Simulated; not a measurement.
# HgAs2O6, B3LYP5: a self-consistent calculation at fixed positions

Program: an electronic-structure code (development build), plane waves with its own PAW datasets. The cell is strained, with displaced atoms. It was generated, and needn't be a real material.

## Input

Lengths are in Å, energies in eV and positions fractional. Keys for the starting density, mixing and convergence are left out.

```yaml
crystal:
  lattice:
    - [4.814115, 0.005684, -0.028302]
    - [-2.402135, 4.184759, -0.045462]
    - [-0.02909, -0.070752, 4.886178]
  atoms:
    - { symbol: Hg, position: [0.042463, 0.006376, 0.995128] }
    - { symbol: As, position: [0.375808, 0.679557, 0.517275] }
    - { symbol: As, position: [0.674514, 0.334189, 0.496948] }
    - { symbol: O, position: [0.425256, 0.016895, 0.34384] }
    - { symbol: O, position: [0.028916, 0.432403, 0.30589] }
    - { symbol: O, position: [0.589175, 0.600925, 0.32334] }
    - { symbol: O, position: [0.986637, 0.585263, 0.711636] }
    - { symbol: O, position: [0.649132, 0.025485, 0.757034] }
    - { symbol: O, position: [0.372429, 0.42949, 0.657085] }
kpoints:
  mp_grid: { grid: [3, 3, 2], shift: [0, 0, 0] }
magnetization:
  spin_polarized: false
scf:
  occupations: { method: gaussian, width: 0.1816 }
hamiltonian:
  pseudopotentials: { kind: paw }
  xc: b3lyp5
basis:
  ecutwfc: 420
```

## Result

The hybrid ran on the mesh above. Its free energy and density were then corrected to a 4×4×4 mesh, by adding the change that a BLYP run showed between the two meshes.

- Free energy: -26940.7662 eV per cell, -2993.4185 eV per atom (its zero depends on the PAW datasets)
- Valence electrons: 86
- k-points at the start of the run: 10
- Spin: not polarised

Electrons near each atom are the smooth valence density's integral over a sphere (radii in Å: Hg 1.40, As 1.40, O 0.95). The spheres may overlap, only waves up to 11 Å⁻¹ are summed, and the values aren't ionic charges.

| Atom | Electrons |
|---|---|
| Hg 1 | 18.30 |
| As 2 | 19.04 |
| As 3 | 17.40 |
| O 4 | 6.12 |
| O 5 | 5.90 |
| O 6 | 6.15 |
| O 7 | 5.89 |
| O 8 | 5.78 |
| O 9 | 6.52 |

Long-wave Fourier components of the smooth valence density, as the integral over the cell of the density times exp(-iG·r), in electrons:

| h k l | d, Å | Re | Im |
|---|---|---|---|
| 0 0 1 | 4.884 | -19.4 | 2.40 |
| 0 1 0 | 4.186 | -3.47 | -0.15 |
| 1 0 0 | 4.177 | -4.12 | -1.51 |
| 1 -1 0 | 4.170 | -1.63 | 0.79 |
| 0 1 -1 | 3.225 | 27.5 | -1.38 |
| 1 0 -1 | 3.214 | 28.1 | -4.47 |
| 1 -1 1 | 3.178 | 18.7 | -4.23 |
| 1 -1 -1 | 3.165 | 23.5 | -3.13 |
| 1 0 1 | 3.137 | 26.6 | -1.64 |
| 0 1 1 | 3.135 | 25.5 | 0.04 |
| 0 0 2 | 2.442 | 11.7 | 3.19 |
| 1 1 0 | 2.417 | 16.1 | -3.55 |
| 1 -2 0 | 2.412 | 17.2 | -5.39 |
| 2 -1 0 | 2.407 | 15.7 | -11.3 |

This state isn't known to be the ground state.
